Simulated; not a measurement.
# O4Na2Mn2, PBE with spin-orbit coupling: a self-consistent calculation at fixed positions

Program: an electronic-structure code (development build), plane waves with its own PAW datasets. The cell is strained, with displaced atoms. It was generated, and needn't be a real material.

## Input

Lengths are in Å, energies in eV and positions fractional. Keys for the starting density, mixing and convergence are left out.

```yaml
crystal:
  lattice:
    - [2.789855, -1.2e-05, 0.001615]
    - [-2.6e-05, 6.174061, 0.006654]
    - [0.002703, 0.005024, 4.668429]
  atoms:
    - { symbol: O, position: [0.244813, 0.204073, 0.720151] }
    - { symbol: O, position: [0.718618, 0.837492, 0.251828] }
    - { symbol: Na, position: [0.221629, 0.132862, 0.251281] }
    - { symbol: Na, position: [0.809222, 0.876103, 0.733022] }
    - { symbol: O, position: [0.297996, 0.590323, 0.770815] }
    - { symbol: O, position: [0.75723, 0.403218, 0.229323] }
    - { symbol: Mn, position: [0.290369, 0.613213, 0.266697], spin: 4.5, spin_axis: [1.0, 0.0, 0.00058] }
    - { symbol: Mn, position: [0.774553, 0.347349, 0.70677], spin: 4.5, spin_axis: [1.0, 0.0, 0.00058] }
kpoints:
  mp_grid: { grid: [6, 3, 4], shift: [0.5, 0.5, 0.5] }
magnetization:
  noncollinear: true
  spin_orbit: true
scf:
  occupations: { method: fermi_dirac }
hamiltonian:
  pseudopotentials: { kind: paw_fr }
  xc: pbe
basis:
  ecutwfc: 420
```

## Result

- Free energy: -13041.4761 eV per cell, -1630.1845 eV per atom (its zero depends on the PAW datasets)
- Energy extrapolated to zero smearing: -13041.4524 eV per cell
- Valence electrons: 72
- k-points at the start of the run: 72
- Spin: spinor wavefunctions
- Total spin moment of the cell: about (0.0, 0.0, 0.1) μB

Electrons near each atom are the smooth valence density's integral over a sphere (radii in Å: O 0.95, Na 1.40, Mn 1.40). The spheres may overlap, only waves up to 11 Å⁻¹ are summed, and the values aren't ionic charges. The spin moments are the program's own, under a smooth weight round each atom that overlaps its neighbours', so an atom can show some of a neighbour's spin and they needn't add up to the total.

| Atom | Electrons | Spin moment (x, y, z), μB |
|---|---|---|
| O 1 | 6.06 | -0.02, 0.05, -0.97 |
| O 2 | 5.71 | 0.01, -0.02, 0.38 |
| Na 3 | 8.78 | 0.00, 0.00, -0.01 |
| Na 4 | 8.61 | 0.00, 0.00, 0.00 |
| O 5 | 5.66 | 0.00, 0.00, -0.04 |
| O 6 | 5.75 | 0.01, -0.01, 0.25 |
| Mn 7 | 15.22 | 0.11, -0.17, 3.22 |
| Mn 8 | 16.42 | -0.07, 0.16, -3.04 |

Long-wave Fourier components of the smooth valence density, as the integral over the cell of the density times exp(-iG·r), in electrons:

| h k l | d, Å | Re | Im |
|---|---|---|---|
| 0 1 0 | 6.174 | -11.5 | -3.26 |
| 0 0 1 | 4.668 | -5.22 | -0.54 |
| 0 1 1 | 3.728 | 10.3 | 3.23 |
| 0 1 -1 | 3.720 | -8.88 | 0.94 |
| 0 2 0 | 3.087 | -5.08 | 1.26 |
| 1 0 0 | 2.790 | 0.76 | 0.01 |
| 0 2 1 | 2.578 | -15.0 | -6.57 |
| 0 2 -1 | 2.572 | 18.5 | 3.35 |
| 1 -1 0 | 2.542 | 1.89 | 5.83 |
| 1 1 0 | 2.542 | 5.63 | -1.10 |
| 1 0 1 | 2.396 | -14.2 | 2.92 |
| 1 0 -1 | 2.394 | 13.2 | -5.55 |
| 0 0 2 | 2.334 | -41.6 | -5.08 |
| 1 1 1 | 2.235 | -3.17 | 1.64 |

This state isn't known to be the ground state.
